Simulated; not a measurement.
# Pd8Pr8, r2SCAN +U: a self-consistent calculation at fixed positions

Program: an electronic-structure code (development build), plane waves with its own PAW datasets. The cell is a known structure type with other elements put in, at an estimated volume. It was generated, and needn't be a real material.

## Input

Lengths are in Å, energies in eV and positions fractional. Keys for the starting density, mixing and convergence are left out.

```yaml
crystal:
  lattice:
    - [4.293478, 3.551846, 0.0]
    - [4.293478, -3.551846, 0.0]
    - [0.0, 0.0, -10.515003]
  atoms:
    - { symbol: Pd, position: [0.108, 0.892, 0.725] }
    - { symbol: Pd, position: [0.892, 0.108, 0.225] }
    - { symbol: Pd, position: [0.65, 0.35, 0.725] }
    - { symbol: Pd, position: [0.35, 0.65, 0.225] }
    - { symbol: Pd, position: [0.399, 0.149, 0.553] }
    - { symbol: Pd, position: [0.601, 0.851, 0.053] }
    - { symbol: Pd, position: [0.851, 0.601, 0.553] }
    - { symbol: Pd, position: [0.149, 0.399, 0.053] }
    - { symbol: Pr, position: [0.108, 0.892, 0.0] }
    - { symbol: Pr, position: [0.892, 0.108, 0.5] }
    - { symbol: Pr, position: [0.65, 0.35, 0.0] }
    - { symbol: Pr, position: [0.35, 0.65, 0.5] }
    - { symbol: Pr, position: [0.399, 0.149, 0.278] }
    - { symbol: Pr, position: [0.601, 0.851, 0.778] }
    - { symbol: Pr, position: [0.851, 0.601, 0.278] }
    - { symbol: Pr, position: [0.149, 0.399, 0.778] }
kpoints:
  mp_grid: { grid: [4, 4, 2], shift: [0.5, 0.5, 0.5] }
magnetization:
  spin_polarized: false
scf:
  occupations: { method: cold, width: 0.2158 }
hamiltonian:
  pseudopotentials: { kind: paw }
  xc: r2scan
  hubbard:
    projectors: all-electron-ortho-atomic
    sites:
      - { species: Pd, l: d, u_eff: 3.1 }
      - { species: Pr, l: f, u_eff: 4.73 }
basis:
  ecutwfc: 500
```

## Result

- Free energy: -111455.8156 eV per cell, -6965.9885 eV per atom (its zero depends on the PAW datasets)
- Energy extrapolated to zero smearing: -111455.8277 eV per cell
- Valence electrons: 248
- k-points at the start of the run: 6
- Spin: not polarised

Electrons near each atom are the smooth valence density's integral over a sphere (radii in Å: Pd 1.40, Pr 1.40). The spheres may overlap, only waves up to 11 Å⁻¹ are summed, and the values aren't ionic charges.

| Atom | Electrons |
|---|---|
| Pd 1 | 17.72 |
| Pd 2 | 17.72 |
| Pd 3 | 17.73 |
| Pd 4 | 17.73 |
| Pd 5 | 17.71 |
| Pd 6 | 17.71 |
| Pd 7 | 17.71 |
| Pd 8 | 17.71 |
| Pr 9 | 10.62 |
| Pr 10 | 10.62 |
| Pr 11 | 10.60 |
| Pr 12 | 10.60 |
| Pr 13 | 10.59 |
| Pr 14 | 10.59 |
| Pr 15 | 10.59 |
| Pr 16 | 10.59 |

Eigenvalues of the Hubbard occupation matrices (for one spin):

- Pd 1 4d: 0.92 0.93 0.93 0.94 0.94
- Pd 2 4d: 0.92 0.93 0.93 0.94 0.94
- Pd 3 4d: 0.92 0.93 0.94 0.94 0.94
- Pd 4 4d: 0.92 0.93 0.94 0.94 0.94
- Pd 5 4d: 0.92 0.93 0.94 0.94 0.94
- Pd 6 4d: 0.92 0.93 0.94 0.94 0.94
- Pd 7 4d: 0.92 0.93 0.94 0.94 0.94
- Pd 8 4d: 0.92 0.93 0.94 0.94 0.94
- Pr 9 4f: 0.01 0.01 0.01 0.02 0.02 0.02 0.99
- Pr 10 4f: 0.01 0.01 0.01 0.02 0.02 0.02 0.99
- Pr 11 4f: 0.01 0.01 0.01 0.01 0.02 0.02 0.99
- Pr 12 4f: 0.01 0.01 0.01 0.01 0.02 0.02 0.99
- Pr 13 4f: 0.01 0.01 0.01 0.01 0.02 0.02 0.99
- Pr 14 4f: 0.01 0.01 0.01 0.01 0.02 0.02 0.99
- Pr 15 4f: 0.01 0.01 0.01 0.01 0.02 0.02 0.99
- Pr 16 4f: 0.01 0.01 0.01 0.01 0.02 0.02 0.99

Long-wave Fourier components of the smooth valence density, as the integral over the cell of the density times exp(-iG·r), in electrons:

| h k l | d, Å | Re | Im |
|---|---|---|---|
| 0 1 0 | 5.473 | -1.12 | 0.00 |
| 1 0 0 | 5.473 | -1.12 | 0.00 |
| 0 0 2 | 5.258 | -7.86 | -44.5 |
| 0 1 1 | 4.855 | 3.75 | 4.33 |
| 0 1 -1 | 4.855 | -3.75 | 4.33 |
| 1 0 1 | 4.855 | -3.75 | -4.33 |
| 1 0 -1 | 4.855 | 3.75 | -4.33 |
| 1 1 0 | 4.293 | 4.13 | 0.00 |
| 0 1 2 | 3.792 | -3.77 | 0.92 |
| 0 1 -2 | 3.792 | -3.77 | -0.92 |
| 1 0 2 | 3.792 | -3.77 | 0.92 |
| 1 0 -2 | 3.792 | -3.77 | -0.92 |
| 1 -1 0 | 3.552 | -3.91 | 0.00 |
| 1 -1 1 | 3.365 | 39.8 | 35.5 |

This state isn't known to be the ground state. Spin polarisation was switched off, and a magnetic state may lie much lower.
